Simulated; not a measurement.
# PrRh3B, PBE: a self-consistent calculation at fixed positions

Program: an electronic-structure code (development build), plane waves with its own PAW datasets. The cell is a known structure type with other elements put in, then strained and with its atoms displaced. It was generated, and needn't be a real material.

## Input

Lengths are in Å, energies in eV and positions fractional. Keys for the starting density, mixing and convergence are left out.

```yaml
crystal:
  lattice:
    - [4.101252, -0.013347, -0.019171]
    - [-0.013347, 4.132157, 0.014586]
    - [-0.019171, 0.014586, 4.064356]
  atoms:
    - { symbol: Pr, position: [0.995057, 0.059904, 0.998855] }
    - { symbol: Rh, position: [0.010369, 0.513062, 0.517295] }
    - { symbol: Rh, position: [0.454572, 0.019363, 0.472974] }
    - { symbol: Rh, position: [0.480491, 0.515172, 0.06649] }
    - { symbol: B, position: [0.542513, 0.472828, 0.487411] }
kpoints:
  mp_grid: { grid: [5, 4, 5], shift: [0.0, 0.0, 0.0] }
magnetization:
  spin_polarized: false
scf:
  occupations: { method: fermi_dirac }
  lower_state_search: "off"
hamiltonian:
  pseudopotentials: { kind: paw }
  xc: pbe
basis:
  ecutwfc: 420
```

## Result

- Free energy: -26300.2633 eV per cell, -5260.0527 eV per atom (its zero depends on the PAW datasets)
- Energy extrapolated to zero smearing: -26300.0826 eV per cell
- Valence electrons: 67
- k-points at the start of the run: 51
- Spin: not polarised

Electrons near each atom are the smooth valence density's integral over a sphere (radii in Å: Pr 1.40, Rh 1.40, B 1.15). The spheres may overlap, only waves up to 11 Å⁻¹ are summed, and the values aren't ionic charges.

| Atom | Electrons |
|---|---|
| Pr 1 | 10.75 |
| Rh 2 | 16.75 |
| Rh 3 | 16.77 |
| Rh 4 | 16.92 |
| B 5 | 4.20 |

Long-wave Fourier components of the smooth valence density, as the integral over the cell of the density times exp(-iG·r), in electrons:

| h k l | d, Å | Re | Im |
|---|---|---|---|
| 0 1 0 | 4.132 | -7.61 | -2.63 |
| 1 0 0 | 4.101 | -6.40 | -5.39 |
| 0 0 1 | 4.064 | -7.94 | -6.26 |
| 1 -1 0 | 2.920 | -3.77 | -0.59 |
| 0 1 1 | 2.908 | -3.05 | 1.12 |
| 1 1 0 | 2.901 | -3.91 | -1.85 |
| 1 0 -1 | 2.900 | -2.47 | -5.05 |
| 0 1 -1 | 2.887 | -3.24 | -1.90 |
| 1 0 1 | 2.873 | -4.31 | 9.32 |
| 1 -1 -1 | 2.385 | 26.1 | 10.1 |
| 1 1 -1 | 2.363 | 26.9 | 2.23 |
| 1 1 1 | 2.360 | 26.3 | -3.82 |
| 1 -1 1 | 2.358 | 26.0 | 3.85 |
| 0 2 0 | 2.066 | 23.0 | -5.68 |

This state isn't known to be the ground state. Spin polarisation was switched off, and a magnetic state may lie much lower.
